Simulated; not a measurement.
# Rb2HO5Fe, r2SCAN +U: a self-consistent calculation at fixed positions

Program: an electronic-structure code (development build), plane waves with its own PAW datasets. The cell is a crystal's, with a point defect. It was generated, and needn't be a real material.

## Input

Lengths are in Å, energies in eV and positions fractional. Keys for the starting density, mixing and convergence are left out.

```yaml
crystal:
  lattice:
    - [0.02489, 4.118077, 4.100601]
    - [4.18571, -0.041635, 4.167126]
    - [4.15969, 4.158582, -0.015614]
  atoms:
    - { symbol: Rb, position: [0.2527, 0.263574, 0.233008] }
    - { symbol: Rb, position: [0.766652, 0.729587, 0.758707] }
    - { symbol: H, position: [0.013321, 0.0017, 0.9737] }
    - { symbol: O, position: [0.757159, 0.232722, 0.224591] }
    - { symbol: O, position: [0.23053, 0.763353, 0.232605] }
    - { symbol: O, position: [0.227791, 0.75769, 0.775229] }
    - { symbol: O, position: [0.774948, 0.228848, 0.767139] }
    - { symbol: O, position: [0.257555, 0.235265, 0.77473] }
    - { symbol: Fe, position: [0.515666, 0.503732, 0.490754] }
kpoints:
  mp_grid: { grid: [4, 4, 4], shift: [0.0, 0.0, 0.0] }
magnetization:
  spin_polarized: true
scf:
  occupations: { method: fermi_dirac }
hamiltonian:
  pseudopotentials: { kind: paw }
  xc: r2scan
  hubbard:
    projectors: all-electron-ortho-atomic
    sites:
      - { species: Fe, l: d, u_eff: 2.35 }
      - { species: O, l: p, u_eff: 6.61 }
basis:
  ecutwfc: 500
```

## Result

- Free energy: -13881.9879 eV per cell, -1542.4431 eV per atom (its zero depends on the PAW datasets)
- Energy extrapolated to zero smearing: -13881.9879 eV per cell
- Valence electrons: 65
- k-points at the start of the run: 36
- Spin: collinear
- Total spin moment of the cell: about 9.0 μB

Electrons near each atom are the smooth valence density's integral over a sphere (radii in Å: Rb 1.40, H 0.66, O 0.95, Fe 1.40). The spheres may overlap, only waves up to 11 Å⁻¹ are summed, and the values aren't ionic charges. The spin moments are the program's own, from other spheres that don't overlap.

| Atom | Electrons | Spin moment, μB |
|---|---|---|
| Rb 1 | 7.49 | 0.02 |
| Rb 2 | 7.48 | 0.02 |
| H 3 | 0.23 | -0.03 |
| O 4 | 5.42 | 0.85 |
| O 5 | 5.42 | 0.85 |
| O 6 | 5.42 | 0.80 |
| O 7 | 5.42 | 0.81 |
| O 8 | 5.44 | 0.87 |
| Fe 9 | 14.85 | 3.57 |

Long-wave Fourier components of the smooth valence density, as its integral over the cell times exp(-iG·r), in electrons:

| h k l | d, Å | Re | Im |
|---|---|---|---|
| 0 1 0 | 4.848 | -11.7 | -5.26 |
| 0 0 1 | 4.808 | -8.06 | 4.85 |
| 1 1 1 | 4.783 | -10.5 | -4.54 |
| 1 0 0 | 4.745 | -9.91 | -4.30 |
| 0 1 1 | 4.160 | 7.41 | -0.39 |
| 1 0 1 | 4.159 | 7.38 | -0.50 |
| 1 1 0 | 4.141 | 17.6 | -0.46 |
| 0 1 -1 | 2.964 | 15.5 | -2.03 |
| 1 2 1 | 2.953 | 15.6 | -1.40 |
| 1 -1 0 | 2.941 | 6.56 | -1.92 |
| 1 1 2 | 2.941 | 6.86 | -1.78 |
| 1 0 -1 | 2.917 | 15.2 | -3.47 |
| 2 1 1 | 2.906 | 15.5 | -0.44 |
| 1 -1 1 | 2.523 | -9.97 | 4.15 |

This state isn't known to be the ground state.
